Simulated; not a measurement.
# Tl3Y, a composed functional: a self-consistent calculation at fixed positions

Program: an electronic-structure code (development build), plane waves with its own PAW datasets. The cell is a known structure type with other elements put in, at an estimated volume. It was generated, and needn't be a real material.

## Input

Lengths are in Å, energies in eV and positions fractional. Keys for the starting density, mixing and convergence are left out.

```yaml
crystal:
  lattice:
    - [4.627497, 0.0, 0.0]
    - [0.0, 4.627497, 0.0]
    - [0.0, 0.0, 4.627497]
  atoms:
    - { symbol: Tl, position: [0.0, 0.5, 0.5] }
    - { symbol: Tl, position: [0.5, 0.0, 0.5] }
    - { symbol: Tl, position: [0.5, 0.5, 0.0] }
    - { symbol: "Y", position: [0.0, 0.0, 0.0] }
kpoints:
  mp_grid: { grid: [4, 4, 4], shift: [0.5, 0.5, 0.5] }
magnetization:
  spin_polarized: false
scf:
  occupations: { method: fermi_dirac }
  lower_state_search: "off"
hamiltonian:
  pseudopotentials: { kind: paw }
  xc: { exchange: b88, correlation: pbe }
basis:
  ecutwfc: 420
```

## Result

- Free energy: -38324.0555 eV per cell, -9581.0139 eV per atom (its zero depends on the PAW datasets)
- Energy extrapolated to zero smearing: -38324.0006 eV per cell
- Valence electrons: 50
- k-points at the start of the run: 4
- Spin: not polarised

Electrons near each atom are the smooth valence density's integral over a sphere (radii in Å: Tl 1.40, Y 1.40). The spheres may overlap, only waves up to 11 Å⁻¹ are summed, and the values aren't ionic charges.

| Atom | Electrons |
|---|---|
| Tl 1 | 11.39 |
| Tl 2 | 11.39 |
| Tl 3 | 11.39 |
| Y 4 | 8.89 |

Long-wave Fourier components of the smooth valence density, as its integral over the cell times exp(-iG·r), in electrons:

| h k l | d, Å | Re | Im |
|---|---|---|---|
| 0 0 1 | 4.628 | -2.03 | 0.00 |
| 0 1 0 | 4.628 | -2.03 | 0.00 |
| 1 0 0 | 4.628 | -2.03 | 0.00 |
| 0 1 1 | 3.272 | -1.89 | 0.00 |
| 0 1 -1 | 3.272 | -1.89 | 0.00 |
| 1 0 1 | 3.272 | -1.89 | 0.00 |
| 1 0 -1 | 3.272 | -1.89 | 0.00 |
| 1 1 0 | 3.272 | -1.89 | 0.00 |
| 1 -1 0 | 3.272 | -1.89 | 0.00 |
| 1 1 1 | 2.672 | 22.5 | 0.00 |
| 1 1 -1 | 2.672 | 22.5 | 0.00 |
| 1 -1 1 | 2.672 | 22.5 | 0.00 |
| 1 -1 -1 | 2.672 | 22.5 | 0.00 |
| 0 0 2 | 2.314 | 18.3 | 0.00 |

This state isn't known to be the ground state.
